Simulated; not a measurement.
# Ca2Pd2O6, r2SCAN: a self-consistent calculation at fixed positions

Program: an electronic-structure code (development build), plane waves with its own PAW datasets. The cell is a known structure type with other elements put in, at an estimated volume. It was generated, and needn't be a real material.

## Input

Lengths are in Å, energies in eV and positions fractional. Keys for the starting density, mixing and convergence are left out.

```yaml
crystal:
  lattice:
    - [3.10056743, 0.0, 0.0]
    - [1.55028421, -4.88523953, 0.0]
    - [0.0, 0.0, -7.21554919]
  atoms:
    - { symbol: Ca, position: [0.25035, 0.4993, 0.75] }
    - { symbol: Ca, position: [0.74965, 0.5007, 0.25] }
    - { symbol: Pd, position: [0.0, 0.0, 0.0] }
    - { symbol: Pd, position: [0.0, 0.0, 0.5] }
    - { symbol: O, position: [0.92505, 0.1499, 0.75] }
    - { symbol: O, position: [0.07495, 0.8501, 0.25] }
    - { symbol: O, position: [0.62719, 0.74562, 0.94964] }
    - { symbol: O, position: [0.37281, 0.25438, 0.44964] }
    - { symbol: O, position: [0.37281, 0.25438, 0.05036] }
    - { symbol: O, position: [0.62719, 0.74562, 0.55036] }
kpoints:
  mp_grid: { grid: [6, 4, 3], shift: [0.5, 0.5, 0.5] }
magnetization:
  spin_polarized: false
scf:
  occupations: { method: fermi_dirac }
  lower_state_search: "off"
hamiltonian:
  pseudopotentials: { kind: paw }
  xc: r2scan
basis:
  ecutwfc: 500
```

## Result

- Free energy: -21027.4424 eV per cell, -2102.7442 eV per atom (its zero depends on the PAW datasets)
- Energy extrapolated to zero smearing: -21027.4412 eV per cell
- Valence electrons: 92
- k-points at the start of the run: 24
- Spin: not polarised

Electrons near each atom are the smooth valence density's integral over a sphere (radii in Å: Ca 1.40, Pd 1.40, O 0.95). The spheres may overlap, only waves up to 11 Å⁻¹ are summed, and the values aren't ionic charges.

| Atom | Electrons |
|---|---|
| Ca 1 | 8.66 |
| Ca 2 | 8.66 |
| Pd 3 | 17.97 |
| Pd 4 | 17.97 |
| O 5 | 5.77 |
| O 6 | 5.77 |
| O 7 | 5.69 |
| O 8 | 5.69 |
| O 9 | 5.69 |
| O 10 | 5.69 |

Long-wave Fourier components of the smooth valence density, as the integral over the cell of the density times exp(-iG·r), in electrons:

| h k l | d, Å | Re | Im |
|---|---|---|---|
| 0 1 0 | 4.885 | 20.2 | 0.00 |
| 0 1 1 | 4.045 | 2.07 | 0.00 |
| 0 1 -1 | 4.045 | -2.07 | 0.00 |
| 0 0 2 | 3.608 | 18.7 | 0.00 |
| 1 0 0 | 2.955 | 17.9 | 0.00 |
| 1 1 0 | 2.955 | 17.9 | 0.00 |
| 0 1 2 | 2.902 | 27.5 | 0.00 |
| 0 1 -2 | 2.902 | 27.5 | 0.00 |
| 1 0 1 | 2.735 | 2.81 | 0.00 |
| 1 0 -1 | 2.735 | -2.81 | 0.00 |
| 1 1 1 | 2.735 | -2.81 | 0.00 |
| 1 1 -1 | 2.735 | 2.81 | 0.00 |
| 0 2 0 | 2.443 | 10.5 | 0.00 |
| 0 2 1 | 2.314 | 7.03 | 0.00 |

This state isn't known to be the ground state.
